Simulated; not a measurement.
# F4Fe2Sn, PBE with spin-orbit coupling: a self-consistent calculation at fixed positions

Program: an electronic-structure code (development build), plane waves with its own PAW datasets. The cell is a known structure type with other elements put in, at an estimated volume. It was generated, and needn't be a real material.

## Input

Lengths are in Å, energies in eV and positions fractional. Keys for the starting density, mixing and convergence are left out.

```yaml
crystal:
  lattice:
    - [0.0, 3.8109749, 0.0]
    - [3.8109749, 0.0, 0.0]
    - [1.90548745, 1.90548745, -5.90322533]
  atoms:
    - { symbol: F, position: [0.15, 0.15, 0.7] }
    - { symbol: F, position: [0.85, 0.85, 0.3] }
    - { symbol: Fe, position: [0.36, 0.36, 0.28], spin: 4, spin_axis: [0.29364, 0.29364, -0.9097] }
    - { symbol: Fe, position: [0.64, 0.64, 0.72], spin: -4, spin_axis: [0.29364, 0.29364, -0.9097] }
    - { symbol: F, position: [0.5, 0.0, 0.0] }
    - { symbol: F, position: [0.0, 0.5, 0.0] }
    - { symbol: Sn, position: [0.0, 0.0, 0.0] }
kpoints:
  mp_grid: { grid: [5, 5, 3], shift: [0.0, 0.0, 0.5] }
magnetization:
  noncollinear: true
  spin_orbit: true
scf:
  occupations: { method: methfessel_paxton, width: 0.0501 }
hamiltonian:
  pseudopotentials: { kind: paw_fr }
  xc: pbe
basis:
  ecutwfc: 420
```

## Result

- Free energy: -18208.3082 eV per cell, -2601.1869 eV per atom (its zero depends on the PAW datasets)
- Energy extrapolated to zero smearing: -18208.3083 eV per cell
- Valence electrons: 74
- k-points at the start of the run: 40
- Spin: spinor wavefunctions
- Total spin moment of the cell: about (0.0, 0.0, 0.0) μB

Electrons near each atom are the smooth valence density's integral over a sphere (radii in Å: F 0.96, Fe 1.40, Sn 1.40). The spheres may overlap, only waves up to 11 Å⁻¹ are summed, and the values aren't ionic charges. The spin moments are the program's own, under a smooth weight round each atom that overlaps its neighbours', so an atom can show some of a neighbour's spin and they needn't add up to the total.

| Atom | Electrons | Spin moment (x, y, z), μB |
|---|---|---|
| F 1 | 6.84 | -0.01, -0.01, 0.04 |
| F 2 | 6.84 | 0.01, 0.01, -0.04 |
| Fe 3 | 15.06 | 0.38, 0.38, -2.68 |
| Fe 4 | 15.06 | -0.38, -0.38, 2.68 |
| F 5 | 6.91 | 0.00, 0.00, 0.00 |
| F 6 | 6.91 | 0.00, 0.00, 0.00 |
| Sn 7 | 14.30 | 0.00, 0.00, 0.00 |

Long-wave Fourier components of the smooth valence density, as its integral over the cell times exp(-iG·r), in electrons:

| h k l | d, Å | Re | Im |
|---|---|---|---|
| 0 0 1 | 5.903 | 15.1 | 0.00 |
| 0 1 0 | 3.627 | 0.12 | 0.00 |
| 0 1 1 | 3.627 | 0.13 | 0.00 |
| 1 0 0 | 3.627 | 0.12 | 0.00 |
| 1 0 1 | 3.627 | 0.13 | 0.00 |
| 0 0 2 | 2.952 | -11.2 | 0.00 |
| 0 1 2 | 2.738 | 16.7 | 0.00 |
| 0 1 -1 | 2.738 | 16.7 | 0.00 |
| 1 0 2 | 2.738 | 16.7 | 0.00 |
| 1 0 -1 | 2.738 | 16.7 | 0.00 |
| 1 1 1 | 2.695 | 28.9 | 0.00 |
| 1 -1 0 | 2.695 | 28.9 | 0.00 |
| 1 1 0 | 2.451 | -9.43 | 0.00 |
| 1 1 2 | 2.451 | -9.44 | 0.00 |

This state isn't known to be the ground state.
